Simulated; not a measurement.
# Sr2H2I2, PBEsol with spin-orbit coupling: a self-consistent calculation at fixed positions

Program: an electronic-structure code (development build), plane waves with its own PAW datasets. The cell is strained, with displaced atoms. It was generated, and needn't be a real material.

## Input

Lengths are in Å, energies in eV and positions fractional. Keys for the starting density, mixing and convergence are left out.

```yaml
crystal:
  lattice:
    - [4.404841, -0.123124, -0.060697]
    - [-0.123124, 4.50117, 0.03288]
    - [-0.117339, 0.063564, 8.334649]
  atoms:
    - { symbol: Sr, position: [0.993869, 0.501548, 0.20616] }
    - { symbol: Sr, position: [0.490705, 0.984257, 0.800309] }
    - { symbol: H, position: [0.027883, 0.005097, 0.023518] }
    - { symbol: H, position: [0.503233, 0.489981, 0.008104] }
    - { symbol: I, position: [0.981846, 0.502066, 0.692488] }
    - { symbol: I, position: [0.502985, 0.997964, 0.302295] }
kpoints:
  mp_grid: { grid: [4, 4, 2], shift: [0.0, 0.5, 0.0] }
magnetization:
  noncollinear: true
  spin_orbit: true
scf:
  occupations: { method: fermi_dirac }
hamiltonian:
  pseudopotentials: { kind: paw_fr }
  xc: pbesol
basis:
  ecutwfc: 420
```

## Result

- Free energy: -21893.5134 eV per cell, -3648.9189 eV per atom (its zero depends on the PAW datasets)
- Energy extrapolated to zero smearing: -21893.5134 eV per cell
- Valence electrons: 56
- k-points at the start of the run: 16
- Spin: spinor wavefunctions, with every site's spin moment under 0.01 μB

Electrons near each atom are the smooth valence density's integral over a sphere (radii in Å: Sr 1.40, H 0.66, I 1.40). The spheres may overlap, only waves up to 11 Å⁻¹ are summed, and the values aren't ionic charges.

| Atom | Electrons |
|---|---|
| Sr 1 | 7.99 |
| Sr 2 | 7.97 |
| H 3 | 0.58 |
| H 4 | 0.58 |
| I 5 | 15.17 |
| I 6 | 15.17 |

Long-wave Fourier components of the smooth valence density, as its integral over the cell times exp(-iG·r), in electrons:

| h k l | d, Å | Re | Im |
|---|---|---|---|
| 0 0 1 | 8.332 | -3.46 | -0.52 |
| 0 1 0 | 4.496 | -0.04 | 0.99 |
| 1 0 0 | 4.399 | -0.08 | 1.48 |
| 0 0 2 | 4.166 | -28.1 | -0.57 |
| 0 1 1 | 3.979 | 0.06 | -11.9 |
| 1 0 -1 | 3.934 | -0.03 | -12.4 |
| 0 1 -1 | 3.934 | 1.10 | 11.9 |
| 1 0 1 | 3.847 | -1.13 | 10.8 |
| 1 -1 0 | 3.234 | -29.8 | -1.24 |
| 0 1 2 | 3.077 | -0.46 | 17.7 |
| 1 0 -2 | 3.067 | -0.68 | 17.5 |
| 1 1 0 | 3.061 | -28.3 | -1.97 |
| 1 -1 -1 | 3.046 | 4.66 | 0.08 |
| 0 1 -2 | 3.035 | 0.04 | -18.8 |

This state isn't known to be the ground state.
